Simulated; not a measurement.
# Br4Zn8N4, a composed functional: a self-consistent calculation at fixed positions

Program: an electronic-structure code (development build), plane waves with its own PAW datasets. The cell is a known structure type with other elements put in, at an estimated volume, with no exact symmetry. It was generated, and needn't be a real material.

## Input

Lengths are in Å, energies in eV and positions fractional. Keys for the starting density, mixing and convergence are left out.

```yaml
crystal:
  lattice:
    - [6.23660616, -0.03413052, -0.06247203]
    - [-0.04196414, 7.54078807, -0.16271208]
    - [-0.06118691, -0.12961684, 6.07626245]
  atoms:
    - { symbol: Br, position: [0.450764, 0.391047, 0.387141] }
    - { symbol: Br, position: [0.580322, 0.628794, 0.861097] }
    - { symbol: Br, position: [0.082671, 0.876719, 0.891398] }
    - { symbol: Br, position: [0.91707, 0.091145, 0.370082] }
    - { symbol: Zn, position: [0.624163, 0.691698, 0.353286] }
    - { symbol: Zn, position: [0.354166, 0.33665, 0.832452] }
    - { symbol: Zn, position: [0.865776, 0.166978, 0.856721] }
    - { symbol: Zn, position: [0.143874, 0.815804, 0.358069] }
    - { symbol: Zn, position: [0.504488, 0.945203, 0.652065] }
    - { symbol: Zn, position: [0.517995, 0.020886, 0.176937] }
    - { symbol: Zn, position: [0.011831, 0.446123, 0.167279] }
    - { symbol: Zn, position: [0.968521, 0.548131, 0.689445] }
    - { symbol: "N", position: [0.434223, 0.873211, 0.372472] }
    - { symbol: "N", position: [0.558689, 0.135732, 0.890087] }
    - { symbol: "N", position: [0.044256, 0.379068, 0.883002] }
    - { symbol: "N", position: [0.930465, 0.629641, 0.381129] }
kpoints:
  mp_grid: { grid: [3, 3, 3], shift: [0.5, 0.5, 0.5] }
magnetization:
  spin_polarized: false
scf:
  occupations: { method: gaussian, width: 0.0111 }
  lower_state_search: "off"
hamiltonian:
  pseudopotentials: { kind: paw }
  xc: { exchange: r2scan, correlation: pbe }
basis:
  ecutwfc: 500
```

## Result

- Free energy: -39317.1182 eV per cell, -2457.3199 eV per atom (its zero depends on the PAW datasets)
- Energy extrapolated to zero smearing: -39317.1182 eV per cell
- Valence electrons: 144
- k-points at the start of the run: 14
- Spin: not polarised

Electrons near each atom are the smooth valence density's integral over a sphere (radii in Å: Br 1.40, Zn 1.40, N 1.02). The spheres may overlap, only waves up to 11 Å⁻¹ are summed, and the values aren't ionic charges.

| Atom | Electrons |
|---|---|
| Br 1 | 6.16 |
| Br 2 | 6.17 |
| Br 3 | 6.15 |
| Br 4 | 6.17 |
| Zn 5 | 11.76 |
| Zn 6 | 11.33 |
| Zn 7 | 11.54 |
| Zn 8 | 11.74 |
| Zn 9 | 11.69 |
| Zn 10 | 11.81 |
| Zn 11 | 11.76 |
| Zn 12 | 11.65 |
| N 13 | 5.28 |
| N 14 | 4.86 |
| N 15 | 5.08 |
| N 16 | 4.91 |

Long-wave Fourier components of the smooth valence density, as its integral over the cell times exp(-iG·r), in electrons:

| h k l | d, Å | Re | Im |
|---|---|---|---|
| 0 1 0 | 7.535 | 0.93 | 4.83 |
| 1 0 0 | 6.235 | -0.97 | 3.01 |
| 0 0 1 | 6.071 | -1.09 | 0.29 |
| 1 -1 0 | 4.832 | -25.1 | 4.86 |
| 0 1 -1 | 4.830 | -20.6 | -22.7 |
| 1 1 0 | 4.777 | -24.7 | -1.65 |
| 0 1 1 | 4.631 | 17.7 | -30.8 |
| 1 0 -1 | 4.395 | 5.95 | -1.77 |
| 1 0 1 | 4.306 | 4.23 | 1.67 |
| 1 1 -1 | 3.835 | 8.07 | 7.47 |
| 1 -1 1 | 3.802 | -5.92 | 11.9 |
| 0 2 0 | 3.768 | 10.6 | 5.21 |
| 1 -1 -1 | 3.759 | 2.95 | 5.47 |
| 1 1 1 | 3.678 | -8.18 | 6.33 |

This state isn't known to be the ground state.
